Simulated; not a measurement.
# Au2Ti3S8, PBE +U: a self-consistent calculation at fixed positions

Program: an electronic-structure code (development build), plane waves with its own PAW datasets. The cell is a crystal's, with a point defect. It was generated, and needn't be a real material.

## Input

Lengths are in Å, energies in eV and positions fractional. Keys for the starting density, mixing and convergence are left out.

```yaml
crystal:
  lattice:
    - [-0.022234, 5.042434, 5.09085]
    - [5.02493, 0.016825, 5.051791]
    - [5.025036, 5.003481, 0.016718]
  atoms:
    - { symbol: Au, position: [0.129741, 0.114286, 0.141926] }
    - { symbol: Au, position: [0.856989, 0.878606, 0.871386] }
    - { symbol: Ti, position: [0.488055, 0.485916, 0.520562], spin: 1.0 }
    - { symbol: Ti, position: [0.498595, 0.505005, 0.004549], spin: 1.0 }
    - { symbol: Ti, position: [0.525334, 0.986933, 0.49122], spin: 1.0 }
    - { symbol: S, position: [0.280761, 0.251285, 0.255181] }
    - { symbol: S, position: [0.264722, 0.743654, 0.751649] }
    - { symbol: S, position: [0.245175, 0.250165, 0.756456] }
    - { symbol: S, position: [0.723222, 0.256935, 0.764213] }
    - { symbol: S, position: [0.752151, 0.24544, 0.244251] }
    - { symbol: S, position: [0.752902, 0.74041, 0.739306] }
    - { symbol: S, position: [0.254326, 0.740593, 0.2585] }
    - { symbol: S, position: [0.752601, 0.737453, 0.265467] }
kpoints:
  mp_grid: { grid: [3, 3, 3], shift: [0.0, 0.0, 0.0] }
magnetization:
  spin_polarized: true
scf:
  occupations: { method: fermi_dirac }
hamiltonian:
  pseudopotentials: { kind: paw }
  xc: pbe
  hubbard:
    sites: [{ species: Ti, l: d, u_eff: 2.44 }]
    projectors: all-electron-ortho-atomic
basis:
  ecutwfc: 420
```

## Result

- Free energy: -41015.3597 eV per cell, -3155.0277 eV per atom (its zero depends on the PAW datasets)
- Energy extrapolated to zero smearing: -41015.2655 eV per cell
- Valence electrons: 122
- k-points at the start of the run: 14
- Spin: collinear, with every site's spin moment under 0.01 μB

Electrons near each atom are the smooth valence density's integral over a sphere (radii in Å: Au 1.40, Ti 1.40, S 1.32). The spheres may overlap, only waves up to 11 Å⁻¹ are summed, and the values aren't ionic charges.

| Atom | Electrons |
|---|---|
| Au 1 | 18.37 |
| Au 2 | 18.32 |
| Ti 3 | 10.83 |
| Ti 4 | 10.94 |
| Ti 5 | 10.90 |
| S 6 | 5.44 |
| S 7 | 5.49 |
| S 8 | 5.44 |
| S 9 | 5.55 |
| S 10 | 5.61 |
| S 11 | 5.57 |
| S 12 | 5.56 |
| S 13 | 5.42 |

Long-wave Fourier components of the smooth valence density, as its integral over the cell times exp(-iG·r), in electrons:

| h k l | d, Å | Re | Im |
|---|---|---|---|
| 1 0 0 | 5.856 | -10.7 | 1.69 |
| 1 1 1 | 5.821 | -13.0 | -1.73 |
| 0 1 0 | 5.796 | 12.8 | 0.77 |
| 0 0 1 | 5.795 | 11.2 | -0.44 |
| 1 1 0 | 5.063 | 8.60 | 2.90 |
| 0 1 1 | 5.036 | -9.97 | -2.78 |
| 1 0 1 | 5.014 | 5.22 | -1.44 |
| 2 1 1 | 3.583 | -34.4 | -0.89 |
| 1 0 -1 | 3.578 | 33.9 | 1.87 |
| 1 2 1 | 3.563 | -18.5 | 0.51 |
| 1 -1 0 | 3.561 | 34.5 | 1.79 |
| 1 1 2 | 3.546 | -18.2 | -1.75 |
| 0 1 -1 | 3.543 | 17.9 | 2.22 |
| 2 1 0 | 3.063 | -25.5 | -5.64 |

This state isn't known to be the ground state.
